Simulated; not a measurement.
# BiO, PBE: a self-consistent calculation at fixed positions

Program: an electronic-structure code (development build), plane waves with its own PAW datasets. The cell is a known structure type with other elements put in, then strained and with its atoms displaced. It was generated, and needn't be a real material.

## Input

Lengths are in Å, energies in eV and positions fractional. Keys for the starting density, mixing and convergence are left out.

```yaml
crystal:
  lattice:
    - [0.16648, 2.702627, 2.705691]
    - [2.702139, 0.107133, 2.765038]
    - [2.72457, 2.784406, 0.084701]
  atoms:
    - { symbol: Bi, position: [0.096926, 0.03646, 0.938838] }
    - { symbol: O, position: [0.426048, 0.486333, 0.510859] }
kpoints:
  mp_grid: { grid: [6, 6, 6], shift: [0.5, 0.0, 0.5] }
magnetization:
  spin_polarized: false
scf:
  occupations: { method: fermi_dirac, width: 0.0189 }
  lower_state_search: "off"
hamiltonian:
  pseudopotentials: { kind: paw }
  xc: pbe
basis:
  ecutwfc: 420
```

## Result

- Free energy: -12962.4740 eV per cell, -6481.2370 eV per atom (its zero depends on the PAW datasets)
- Energy extrapolated to zero smearing: -12962.4730 eV per cell
- Valence electrons: 21
- k-points at the start of the run: 108
- Spin: not polarised

Electrons near each atom are the smooth valence density's integral over a sphere (radii in Å: Bi 1.40, O 0.95). The spheres may overlap, only waves up to 11 Å⁻¹ are summed, and the values aren't ionic charges.

| Atom | Electrons |
|---|---|
| Bi 1 | 12.71 |
| O 2 | 5.55 |

Long-wave Fourier components of the smooth valence density, as its integral over the cell times exp(-iG·r), in electrons:

| h k l | d, Å | Re | Im |
|---|---|---|---|
| 1 1 1 | 3.222 | 3.45 | -5.80 |
| 0 0 1 | 3.089 | 2.97 | 3.32 |
| 0 1 0 | 3.054 | 3.29 | -2.16 |
| 1 0 0 | 2.962 | 2.38 | -6.34 |
| 1 1 0 | 2.690 | 8.24 | -2.93 |
| 1 0 1 | 2.685 | 10.6 | 0.07 |
| 0 1 1 | 2.622 | 10.7 | 1.11 |
| 1 1 2 | 1.946 | 6.85 | 0.86 |
| 1 2 1 | 1.930 | 5.60 | -1.07 |
| 2 1 1 | 1.907 | 3.56 | -1.28 |
| 0 1 -1 | 1.894 | 5.99 | -1.85 |
| 1 0 -1 | 1.829 | 4.24 | -1.78 |
| 1 -1 0 | 1.813 | 5.75 | -0.41 |
| 2 1 2 | 1.660 | 0.95 | -3.52 |

This state isn't known to be the ground state.
